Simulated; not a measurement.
# NCo, PBE: a self-consistent calculation at fixed positions

Program: an electronic-structure code (development build), plane waves with its own PAW datasets. The cell is a slab in vacuum. It was generated, and needn't be a real material.

## Input

Lengths are in Å, energies in eV and positions fractional. Keys for the starting density, mixing and convergence are left out.

```yaml
crystal:
  lattice:
    - [2.624959, 0.0, 0.0]
    - [0.010565, -2.608577, 0.0]
    - [0.0, 0.0, 12.927719]
  atoms:
    - { symbol: "N", position: [0.026356, 0.009869, 0.152337] }
    - { symbol: Co, position: [0.567216, 0.476545, 0.049515] }
kpoints:
  mp_grid: { grid: [7, 7, 1], shift: [0.5, 0.0, 0.0] }
magnetization:
  spin_polarized: false
scf:
  occupations: { method: fermi_dirac }
  lower_state_search: "off"
hamiltonian:
  pseudopotentials: { kind: paw }
  xc: pbe
basis:
  ecutwfc: 420
```

## Result

- Free energy: -5505.7318 eV per cell, -2752.8659 eV per atom (its zero depends on the PAW datasets)
- Energy extrapolated to zero smearing: -5505.6882 eV per cell
- Valence electrons: 22
- k-points at the start of the run: 25
- Spin: not polarised

Electrons near each atom are the smooth valence density's integral over a sphere (radii in Å: N 1.02, Co 1.39). The spheres may overlap, only waves up to 11 Å⁻¹ are summed, and the values aren't ionic charges.

| Atom | Electrons |
|---|---|
| N 1 | 4.29 |
| Co 2 | 16.36 |

Long-wave Fourier components of the smooth valence density, as the integral over the cell of the density times exp(-iG·r), in electrons:

| h k l | d, Å | Re | Im |
|---|---|---|---|
| 0 0 1 | 12.928 | 18.6 | -9.13 |
| 0 0 2 | 6.464 | 11.2 | -13.4 |
| 0 0 3 | 4.309 | 4.69 | -12.7 |
| 0 0 4 | 3.232 | 1.53 | -10.2 |
| 1 0 0 | 2.625 | -7.77 | 4.30 |
| 0 1 0 | 2.609 | -8.60 | -1.88 |
| 0 0 5 | 2.586 | 0.35 | -8.85 |
| 1 0 1 | 2.572 | -7.29 | 5.22 |
| 1 0 -1 | 2.572 | -9.43 | 3.23 |
| 0 1 1 | 2.557 | -9.80 | -0.47 |
| 0 1 -1 | 2.557 | -8.50 | -2.95 |
| 1 0 2 | 2.432 | -6.77 | 7.37 |
| 1 0 -2 | 2.432 | -11.3 | 0.32 |
| 0 1 2 | 2.419 | -10.8 | 2.70 |

This state isn't known to be the ground state. Spin polarisation was switched off, and a magnetic state may lie much lower.
